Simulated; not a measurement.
# F6CrCs2, RPBE: a self-consistent calculation at fixed positions

Program: an electronic-structure code (development build), plane waves with its own PAW datasets. The cell is strained, with displaced atoms. It was generated, and needn't be a real material.

## Input

Lengths are in Å, energies in eV and positions fractional. Keys for the starting density, mixing and convergence are left out.

```yaml
crystal:
  lattice:
    - [-0.000499, 4.514015, 4.519301]
    - [4.51061, 0.00674, 4.512061]
    - [4.513862, 4.510027, 0.003489]
  atoms:
    - { symbol: F, position: [0.808872, 0.192188, 0.190747] }
    - { symbol: F, position: [0.192268, 0.808329, 0.185864] }
    - { symbol: F, position: [0.189454, 0.815322, 0.804553] }
    - { symbol: F, position: [0.804353, 0.195391, 0.810153] }
    - { symbol: F, position: [0.197508, 0.190462, 0.804089] }
    - { symbol: F, position: [0.808658, 0.80537, 0.193124] }
    - { symbol: Cr, position: [0.000628, 0.004836, 0.992537] }
    - { symbol: Cs, position: [0.254052, 0.248393, 0.249653] }
    - { symbol: Cs, position: [0.74364, 0.754075, 0.758029] }
kpoints:
  mp_grid: { grid: [4, 4, 4], shift: [0.5, 0.0, 0.5] }
magnetization:
  spin_polarized: false
scf:
  occupations: { method: gaussian, width: 0.1828 }
  lower_state_search: "off"
hamiltonian:
  pseudopotentials: { kind: paw }
  xc: rpbe
basis:
  ecutwfc: 420
```

## Result

- Free energy: -19611.7473 eV per cell, -2179.0830 eV per atom (its zero depends on the PAW datasets)
- Energy extrapolated to zero smearing: -19611.6091 eV per cell
- Valence electrons: 74
- k-points at the start of the run: 32
- Spin: not polarised

Electrons near each atom are the smooth valence density's integral over a sphere (radii in Å: F 0.96, Cr 1.40, Cs 1.40). The spheres may overlap, only waves up to 11 Å⁻¹ are summed, and the values aren't ionic charges.

| Atom | Electrons |
|---|---|
| F 1 | 6.78 |
| F 2 | 6.78 |
| F 3 | 6.80 |
| F 4 | 6.80 |
| F 5 | 6.78 |
| F 6 | 6.77 |
| Cr 7 | 17.17 |
| Cs 8 | 6.71 |
| Cs 9 | 6.71 |

Long-wave Fourier components of the smooth valence density, as its integral over the cell times exp(-iG·r), in electrons:

| h k l | d, Å | Re | Im |
|---|---|---|---|
| 1 0 0 | 5.214 | 25.1 | -0.05 |
| 1 1 1 | 5.213 | 25.9 | 0.19 |
| 0 0 1 | 5.208 | 26.0 | 0.67 |
| 0 1 0 | 5.203 | 26.0 | -0.45 |
| 1 1 0 | 4.514 | 16.3 | -0.56 |
| 0 1 1 | 4.513 | 16.7 | 0.89 |
| 1 0 1 | 4.509 | 16.6 | 0.55 |
| 2 1 1 | 3.194 | 10.6 | -0.06 |
| 1 0 -1 | 3.193 | 10.5 | 0.04 |
| 1 1 2 | 3.190 | 11.0 | 0.07 |
| 1 2 1 | 3.190 | 10.8 | -0.30 |
| 1 -1 0 | 3.188 | 10.8 | -0.45 |
| 0 1 -1 | 3.186 | 10.6 | -0.89 |
| 2 1 0 | 2.724 | 6.99 | -0.12 |

This state isn't known to be the ground state.
